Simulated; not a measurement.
# La2Ge4B2Li, a composed functional: a self-consistent calculation at fixed positions

Program: an electronic-structure code (development build), plane waves with its own PAW datasets. The cell is a known structure type with other elements put in, at an estimated volume, with no exact symmetry. It was generated, and needn't be a real material.

## Input

Lengths are in Å, energies in eV and positions fractional. Keys for the starting density, mixing and convergence are left out.

```yaml
crystal:
  lattice:
    - [4.18510178, 0.00187425, -0.03442714]
    - [2.08778965, -10.62656792, -0.04795723]
    - [0.03628929, -0.0127558, -4.26978889]
  atoms:
    - { symbol: La, position: [0.168695, 0.66589, 0.00292] }
    - { symbol: La, position: [0.852845, 0.333026, 0.008404] }
    - { symbol: Ge, position: [0.045198, 0.900968, 0.459701] }
    - { symbol: Ge, position: [0.942978, 0.108518, 0.509605] }
    - { symbol: Ge, position: [0.419024, 0.114216, 0.988414] }
    - { symbol: Ge, position: [0.607723, 0.898109, 0.990685] }
    - { symbol: B, position: [0.265523, 0.424774, 0.516153] }
    - { symbol: B, position: [0.711721, 0.580873, 0.534354] }
    - { symbol: Li, position: [0.999867, 0.000277, 0.998664] }
kpoints:
  mp_grid: { grid: [5, 2, 4], shift: [0.5, 0.0, 0.0] }
magnetization:
  spin_polarized: false
scf:
  occupations: { method: fermi_dirac, width: 0.0436 }
  lower_state_search: "off"
hamiltonian:
  pseudopotentials: { kind: paw }
  xc: { exchange: { rpbe: 0.81, pbe: 0.19 }, correlation: pbe }
basis:
  ecutwfc: 420
```

## Result

- Free energy: -30229.6811 eV per cell, -3358.8535 eV per atom (its zero depends on the PAW datasets)
- Energy extrapolated to zero smearing: -30229.6588 eV per cell
- Valence electrons: 87
- k-points at the start of the run: 22
- Spin: not polarised

Electrons near each atom are the smooth valence density's integral over a sphere (radii in Å: La 1.40, Ge 1.40, B 1.15, Li 1.40). The spheres may overlap, only waves up to 11 Å⁻¹ are summed, and the values aren't ionic charges.

| Atom | Electrons |
|---|---|
| La 1 | 8.14 |
| La 2 | 8.15 |
| Ge 3 | 13.11 |
| Ge 4 | 13.08 |
| Ge 5 | 13.03 |
| Ge 6 | 13.06 |
| B 7 | 2.15 |
| B 8 | 2.15 |
| Li 9 | 3.99 |

Long-wave Fourier components of the smooth valence density, as its integral over the cell times exp(-iG·r), in electrons:

| h k l | d, Å | Re | Im |
|---|---|---|---|
| 0 1 0 | 10.627 | 30.2 | -1.41 |
| 0 2 0 | 5.314 | 8.95 | -0.92 |
| 0 0 1 | 4.269 | 11.3 | -0.45 |
| 1 0 0 | 4.107 | 11.0 | 1.86 |
| 1 1 0 | 4.105 | 5.48 | 2.45 |
| 0 1 1 | 3.970 | 1.47 | -0.96 |
| 0 1 -1 | 3.954 | -2.28 | 0.92 |
| 1 -1 0 | 3.605 | -0.39 | 2.06 |
| 1 2 0 | 3.602 | -9.05 | 2.93 |
| 0 3 0 | 3.542 | -5.46 | 1.95 |
| 0 2 1 | 3.338 | -1.77 | 0.32 |
| 0 2 -1 | 3.319 | -8.74 | 0.25 |
| 1 1 1 | 2.985 | -29.9 | -1.10 |
| 1 -2 0 | 2.984 | 9.22 | -0.65 |

This state isn't known to be the ground state.
